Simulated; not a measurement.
# B2Sc4C4N, PBE: a self-consistent calculation at fixed positions

Program: an electronic-structure code (development build), plane waves with its own PAW datasets. The cell is a crystal's, with a point defect. It was generated, and needn't be a real material.

## Input

Lengths are in Å, energies in eV and positions fractional. Keys for the starting density, mixing and convergence are left out.

```yaml
crystal:
  lattice:
    - [0.000996, 7.013124, 0.000455]
    - [3.508169, 0.000498, 0.001123]
    - [1.752531, 1.753165, -5.628672]
  atoms:
    - { symbol: B, position: [0.002538, 0.007126, 0.990553] }
    - { symbol: B, position: [0.506269, 0.992262, 0.006215] }
    - { symbol: Sc, position: [0.185836, 0.35553, 0.278363] }
    - { symbol: Sc, position: [0.67448, 0.367991, 0.299365] }
    - { symbol: Sc, position: [0.324894, 0.667446, 0.695119] }
    - { symbol: Sc, position: [0.822339, 0.653564, 0.69158] }
    - { symbol: C, position: [0.055698, 0.133326, 0.747623] }
    - { symbol: C, position: [0.550178, 0.154992, 0.73162] }
    - { symbol: C, position: [0.435211, 0.841294, 0.273183] }
    - { symbol: C, position: [0.944634, 0.857699, 0.288738] }
    - { symbol: "N", position: [0.76717, 0.944376, 0.00791] }
kpoints:
  mp_grid: { grid: [3, 5, 3], shift: [0.0, 0.5, 0.5] }
magnetization:
  spin_polarized: false
scf:
  occupations: { method: cold, width: 0.012 }
  lower_state_search: "off"
hamiltonian:
  pseudopotentials: { kind: paw }
  xc: pbe
basis:
  ecutwfc: 420
```

## Result

- Free energy: -10244.6686 eV per cell, -931.3335 eV per atom (its zero depends on the PAW datasets)
- Energy extrapolated to zero smearing: -10244.6685 eV per cell
- Valence electrons: 71
- k-points at the start of the run: 23
- Spin: not polarised

Electrons near each atom are the smooth valence density's integral over a sphere (radii in Å: B 1.15, Sc 1.40, C 1.06, N 1.02). The spheres may overlap, only waves up to 11 Å⁻¹ are summed, and the values aren't ionic charges.

| Atom | Electrons |
|---|---|
| B 1 | 3.79 |
| B 2 | 3.44 |
| Sc 3 | 9.51 |
| Sc 4 | 9.60 |
| Sc 5 | 9.54 |
| Sc 6 | 9.58 |
| C 7 | 4.01 |
| C 8 | 3.84 |
| C 9 | 3.91 |
| C 10 | 3.73 |
| N 11 | 4.87 |

Long-wave Fourier components of the smooth valence density, as its integral over the cell times exp(-iG·r), in electrons:

| h k l | d, Å | Re | Im |
|---|---|---|---|
| 1 0 0 | 6.696 | -0.23 | 4.16 |
| 0 0 1 | 5.629 | -3.60 | -0.63 |
| 1 0 1 | 5.124 | 0.68 | 3.57 |
| 1 0 -1 | 3.790 | 1.24 | 2.57 |
| 0 1 0 | 3.350 | -3.11 | 2.55 |
| 0 1 1 | 3.349 | -1.90 | 1.01 |
| 2 0 0 | 3.348 | -9.22 | 1.38 |
| 2 0 1 | 3.348 | -10.0 | 0.22 |
| 1 1 1 | 3.108 | -1.04 | 3.52 |
| 1 -1 0 | 3.107 | 2.35 | 2.23 |
| 1 0 2 | 2.924 | 0.05 | 5.03 |
| 1 1 0 | 2.896 | -0.17 | 2.29 |
| 1 -1 -1 | 2.894 | 1.04 | 5.21 |
| 0 0 2 | 2.815 | -22.8 | -1.29 |

This state isn't known to be the ground state.
